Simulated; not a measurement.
# Sn2Zn2Sb4, PBE0: a self-consistent calculation at fixed positions

Program: an electronic-structure code (development build), plane waves with its own PAW datasets. The cell is a known structure type with other elements put in, at an estimated volume. It was generated, and needn't be a real material.

## Input

Lengths are in Å, energies in eV and positions fractional. Keys for the starting density, mixing and convergence are left out.

```yaml
crystal:
  lattice:
    - [5.023057, 4.054533, 0.0]
    - [5.023057, -4.054533, 0.0]
    - [0.0, 0.0, -6.011144]
  atoms:
    - { symbol: Sn, position: [0.76858, 0.23142, 0.75] }
    - { symbol: Sn, position: [0.23142, 0.76858, 0.25] }
    - { symbol: Zn, position: [0.5, 0.5, 0.0] }
    - { symbol: Zn, position: [0.5, 0.5, 0.5] }
    - { symbol: Sb, position: [0.31534, 0.03424, 0.75] }
    - { symbol: Sb, position: [0.68466, 0.96576, 0.25] }
    - { symbol: Sb, position: [0.03424, 0.31534, 0.25] }
    - { symbol: Sb, position: [0.96576, 0.68466, 0.75] }
kpoints:
  mp_grid: { grid: [2, 2, 2], shift: [0, 0, 0] }
magnetization:
  spin_polarized: false
scf:
  occupations: { method: fermi_dirac }
hamiltonian:
  pseudopotentials: { kind: paw }
  xc: pbe0
basis:
  ecutwfc: 420
```

## Result

The hybrid ran on the mesh above. Its free energy and density were then corrected to a 3×3×3 mesh, by adding the change that a PBE run showed between the two meshes.

- Free energy: -44640.3175 eV per cell, -5580.0397 eV per atom (its zero depends on the PAW datasets)
- Valence electrons: 112
- k-points at the start of the run: 6
- Spin: not polarised

Electrons near each atom are the smooth valence density's integral over a sphere (radii in Å: Sn 1.40, Zn 1.40, Sb 1.40). The spheres may overlap, only waves up to 11 Å⁻¹ are summed, and the values aren't ionic charges.

| Atom | Electrons |
|---|---|
| Sn 1 | 12.13 |
| Sn 2 | 12.13 |
| Zn 3 | 11.07 |
| Zn 4 | 11.07 |
| Sb 5 | 12.80 |
| Sb 6 | 12.80 |
| Sb 7 | 12.80 |
| Sb 8 | 12.80 |

Long-wave Fourier components of the smooth valence density, as its integral over the cell times exp(-iG·r), in electrons:

| h k l | d, Å | Re | Im |
|---|---|---|---|
| 0 1 0 | 6.310 | -3.92 | 0.00 |
| 1 0 0 | 6.310 | -3.92 | 0.00 |
| 1 1 0 | 5.023 | 14.8 | 0.00 |
| 0 1 1 | 4.352 | 4.88 | 0.00 |
| 0 1 -1 | 4.352 | -4.88 | 0.00 |
| 1 0 1 | 4.352 | -4.88 | 0.00 |
| 1 0 -1 | 4.352 | 4.88 | 0.00 |
| 1 -1 0 | 4.054 | -8.58 | 0.00 |
| 1 -1 1 | 3.361 | 33.6 | 0.00 |
| 1 -1 -1 | 3.361 | -33.6 | 0.00 |
| 0 2 0 | 3.155 | 4.97 | 0.00 |
| 2 0 0 | 3.155 | 4.97 | 0.00 |
| 1 2 0 | 3.095 | -37.9 | 0.00 |
| 2 1 0 | 3.095 | -37.9 | 0.00 |

This state isn't known to be the ground state.
